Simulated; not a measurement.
# Ag2Se4Al2, LDA: a self-consistent calculation at fixed positions

Program: an electronic-structure code (development build), plane waves with its own PAW datasets. The cell is a known structure type with other elements put in, at an estimated volume, with no exact symmetry. It was generated, and needn't be a real material.

## Input

Lengths are in Å, energies in eV and positions fractional. Keys for the starting density, mixing and convergence are left out.

```yaml
crystal:
  lattice:
    - [0.03175798, 6.02283437, 0.00491158]
    - [6.01834401, 0.03175798, 0.01789088]
    - [3.00890597, 3.02286376, -5.4101568]
  atoms:
    - { symbol: Ag, position: [0.040561, 0.997161, 0.967437] }
    - { symbol: Ag, position: [0.7613, 0.236603, 0.499823] }
    - { symbol: Se, position: [0.398121, 0.396241, 0.7168] }
    - { symbol: Se, position: [0.609113, 0.12632, 0.246087] }
    - { symbol: Se, position: [0.862937, 0.828054, 0.749585] }
    - { symbol: Se, position: [0.129442, 0.637315, 0.246775] }
    - { symbol: Al, position: [0.527086, 0.506038, 0.012952] }
    - { symbol: Al, position: [0.232131, 0.700856, 0.519877] }
kpoints:
  mp_grid: { grid: [4, 4, 4], shift: [0.0, 0.0, 0.0] }
magnetization:
  spin_polarized: false
scf:
  occupations: { method: fermi_dirac, width: 0.0144 }
  lower_state_search: "off"
hamiltonian:
  pseudopotentials: { kind: paw }
  xc: lda
basis:
  ecutwfc: 420
```

## Result

- Free energy: -37478.6352 eV per cell, -4684.8294 eV per atom (its zero depends on the PAW datasets)
- Energy extrapolated to zero smearing: -37478.6352 eV per cell
- Valence electrons: 108
- k-points at the start of the run: 36
- Spin: not polarised

Electrons near each atom are the smooth valence density's integral over a sphere (radii in Å: Ag 1.40, Se 1.40, Al 1.40). The spheres may overlap, only waves up to 11 Å⁻¹ are summed, and the values aren't ionic charges.

| Atom | Electrons |
|---|---|
| Ag 1 | 18.11 |
| Ag 2 | 18.15 |
| Se 3 | 15.17 |
| Se 4 | 15.08 |
| Se 5 | 15.24 |
| Se 6 | 15.19 |
| Al 7 | 2.21 |
| Al 8 | 2.18 |

Long-wave Fourier components of the smooth valence density, as the integral over the cell of the density times exp(-iG·r), in electrons:

| h k l | d, Å | Re | Im |
|---|---|---|---|
| 0 0 1 | 5.421 | -2.64 | 3.09 |
| 0 1 0 | 5.275 | 11.9 | -10.0 |
| 1 0 0 | 5.269 | 12.3 | 11.8 |
| 1 0 1 | 5.261 | 12.2 | -14.1 |
| 0 1 1 | 5.249 | 12.3 | 15.2 |
| 1 1 1 | 4.280 | 0.81 | -4.89 |
| 1 -1 0 | 4.235 | -0.59 | -6.70 |
| 1 1 0 | 3.368 | 27.2 | 42.5 |
| 1 1 2 | 3.350 | 35.0 | -43.1 |
| 1 -1 1 | 3.342 | 26.0 | 42.6 |
| 1 -1 -1 | 3.332 | 22.9 | -54.3 |
| 0 1 -1 | 3.107 | 16.1 | 15.4 |
| 1 0 -1 | 3.101 | 14.9 | -16.2 |
| 1 0 2 | 3.097 | 12.4 | 17.0 |

This state isn't known to be the ground state.
